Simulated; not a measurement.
# ZrBi2Cl6, r2SCAN: a self-consistent calculation at fixed positions

Program: an electronic-structure code (development build), plane waves with its own PAW datasets. The cell is a known structure type with other elements put in, then strained and with its atoms displaced. It was generated, and needn't be a real material.

## Input

Lengths are in Å, energies in eV and positions fractional. Keys for the starting density, mixing and convergence are left out.

```yaml
crystal:
  lattice:
    - [0.037813, 4.939488, 4.87114]
    - [4.979098, 0.09011, 4.818843]
    - [4.95988, 4.867973, 0.109328]
  atoms:
    - { symbol: Zr, position: [0.058123, 0.952497, 0.985759] }
    - { symbol: Bi, position: [0.216073, 0.234308, 0.232409] }
    - { symbol: Bi, position: [0.818609, 0.721732, 0.770842] }
    - { symbol: Cl, position: [0.76313, 0.185297, 0.2441] }
    - { symbol: Cl, position: [0.236136, 0.76668, 0.258621] }
    - { symbol: Cl, position: [0.241591, 0.767996, 0.696242] }
    - { symbol: Cl, position: [0.713897, 0.312154, 0.723079] }
    - { symbol: Cl, position: [0.180204, 0.26598, 0.792956] }
    - { symbol: Cl, position: [0.770301, 0.76609, 0.234943] }
kpoints:
  mp_grid: { grid: [3, 3, 3], shift: [0.0, 0.5, 0.5] }
magnetization:
  spin_polarized: false
scf:
  occupations: { method: cold, width: 0.0137 }
  lower_state_search: "off"
hamiltonian:
  pseudopotentials: { kind: paw }
  xc: r2scan
basis:
  ecutwfc: 500
```

## Result

- Free energy: -35525.0469 eV per cell, -3947.2274 eV per atom (its zero depends on the PAW datasets)
- Energy extrapolated to zero smearing: -35525.0467 eV per cell
- Valence electrons: 84
- k-points at the start of the run: 14
- Spin: not polarised

Electrons near each atom are the smooth valence density's integral over a sphere (radii in Å: Zr 1.40, Bi 1.40, Cl 1.28). The spheres may overlap, only waves up to 11 Å⁻¹ are summed, and the values aren't ionic charges.

| Atom | Electrons |
|---|---|
| Zr 1 | 10.50 |
| Bi 2 | 12.56 |
| Bi 3 | 12.56 |
| Cl 4 | 6.26 |
| Cl 5 | 6.35 |
| Cl 6 | 6.28 |
| Cl 7 | 6.14 |
| Cl 8 | 6.41 |
| Cl 9 | 6.31 |

Long-wave Fourier components of the smooth valence density, as its integral over the cell times exp(-iG·r), in electrons:

| h k l | d, Å | Re | Im |
|---|---|---|---|
| 1 1 1 | 5.710 | 1.13 | 0.23 |
| 1 0 0 | 5.652 | 19.4 | -3.56 |
| 0 1 0 | 5.568 | 9.26 | 3.26 |
| 0 0 1 | 5.539 | 11.2 | 0.11 |
| 0 1 1 | 4.950 | -3.32 | -7.15 |
| 1 0 1 | 4.857 | -1.10 | 0.20 |
| 1 1 0 | 4.788 | -1.97 | -1.32 |
| 1 1 2 | 3.473 | 15.0 | -4.37 |
| 2 1 1 | 3.468 | 11.8 | -3.01 |
| 1 2 1 | 3.462 | 15.7 | -0.07 |
| 1 -1 0 | 3.461 | 14.0 | -8.31 |
| 1 0 -1 | 3.422 | 16.4 | -3.92 |
| 0 1 -1 | 3.354 | 15.4 | 6.12 |
| 1 2 2 | 2.993 | 11.2 | 2.84 |

This state isn't known to be the ground state.
